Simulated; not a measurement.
# Co4Sc4O8, PBE +U: a self-consistent calculation at fixed positions

Program: an electronic-structure code (development build), plane waves with its own PAW datasets. The cell is a known structure type with other elements put in, at an estimated volume. It was generated, and needn't be a real material.

## Input

Lengths are in Å, energies in eV and positions fractional. Keys for the starting density, mixing and convergence are left out.

```yaml
crystal:
  lattice:
    - [1.58029671, 2.73715511, 0.0]
    - [-1.58029671, 2.73715511, 11.19742846]
    - [3.16059341, 0.0, 11.19742846]
  atoms:
    - { symbol: Co, position: [0.375, 0.2917, 0.9583] }
    - { symbol: Co, position: [0.875, 0.7917, 0.4583] }
    - { symbol: Co, position: [0.12495, 0.20835, 0.54165] }
    - { symbol: Co, position: [0.62495, 0.70835, 0.04165] }
    - { symbol: Sc, position: [0.0, 0.0, 0.0] }
    - { symbol: Sc, position: [0.5, 0.5, 0.5] }
    - { symbol: Sc, position: [0.25, 0.75, 0.75] }
    - { symbol: Sc, position: [0.75, 0.25, 0.25] }
    - { symbol: O, position: [0.455225, 0.211475, 0.878075] }
    - { symbol: O, position: [0.955225, 0.711475, 0.378075] }
    - { symbol: O, position: [0.205175, 0.128125, 0.461425] }
    - { symbol: O, position: [0.705175, 0.628125, 0.961425] }
    - { symbol: O, position: [0.294775, 0.371925, 0.038525] }
    - { symbol: O, position: [0.794775, 0.871925, 0.538525] }
    - { symbol: O, position: [0.044825, 0.288575, 0.621875] }
    - { symbol: O, position: [0.544825, 0.788575, 0.121875] }
kpoints:
  mp_grid: { grid: [6, 4, 4], shift: [0.5, 0.5, 0.5] }
magnetization:
  spin_polarized: true
scf:
  occupations: { method: fermi_dirac }
hamiltonian:
  pseudopotentials: { kind: paw }
  xc: pbe
  hubbard:
    projectors: atomic
    sites:
      - { species: Co, l: d, u_eff: 2.12 }
      - { species: O, l: p, u_eff: 2.43 }
basis:
  ecutwfc: 420
```

## Result

- Free energy: -33595.1126 eV per cell, -2099.6945 eV per atom (its zero depends on the PAW datasets)
- Energy extrapolated to zero smearing: -33595.1085 eV per cell
- Valence electrons: 160
- k-points at the start of the run: 48
- Spin: collinear
- Total spin moment of the cell: about 8.0 μB

Electrons near each atom are the smooth valence density's integral over a sphere (radii in Å: Co 1.39, Sc 1.40, O 0.95). The spheres may overlap, only waves up to 11 Å⁻¹ are summed, and the values aren't ionic charges. The spin moments are the program's own, from other spheres that don't overlap.

| Atom | Electrons | Spin moment, μB |
|---|---|---|
| Co 1 | 17.02 | 1.74 |
| Co 2 | 17.02 | 1.74 |
| Co 3 | 17.02 | 1.74 |
| Co 4 | 17.02 | 1.74 |
| Sc 5 | 10.18 | 0.00 |
| Sc 6 | 10.18 | 0.00 |
| Sc 7 | 10.18 | 0.00 |
| Sc 8 | 10.18 | 0.00 |
| O 9 | 5.85 | 0.02 |
| O 10 | 5.85 | 0.02 |
| O 11 | 5.85 | 0.02 |
| O 12 | 5.85 | 0.02 |
| O 13 | 5.85 | 0.02 |
| O 14 | 5.85 | 0.02 |
| O 15 | 5.85 | 0.02 |
| O 16 | 5.85 | 0.02 |

Long-wave Fourier components of the smooth valence density, as its integral over the cell times exp(-iG·r), in electrons:

| h k l | d, Å | Re | Im |
|---|---|---|---|
| 0 2 2 | 5.599 | -6.24 | 0.00 |
| 0 4 4 | 2.799 | 51.1 | 0.00 |
| 1 1 0 | 2.737 | -17.6 | 0.00 |
| 1 0 1 | 2.737 | -17.6 | -0.01 |
| 0 1 -1 | 2.737 | -17.6 | 0.01 |
| 1 0 -1 | 2.659 | -55.8 | 0.00 |
| 1 2 1 | 2.659 | 55.8 | 0.00 |
| 1 -1 0 | 2.659 | 55.8 | 0.02 |
| 1 1 2 | 2.659 | -55.8 | -0.01 |
| 0 2 0 | 2.659 | -55.8 | 0.02 |
| 0 0 2 | 2.659 | 55.8 | 0.02 |
| 1 3 2 | 2.459 | 36.5 | 0.00 |
| 1 -1 -2 | 2.459 | 36.5 | 0.00 |
| 1 -2 -1 | 2.459 | 36.5 | 0.00 |

This state isn't known to be the ground state.
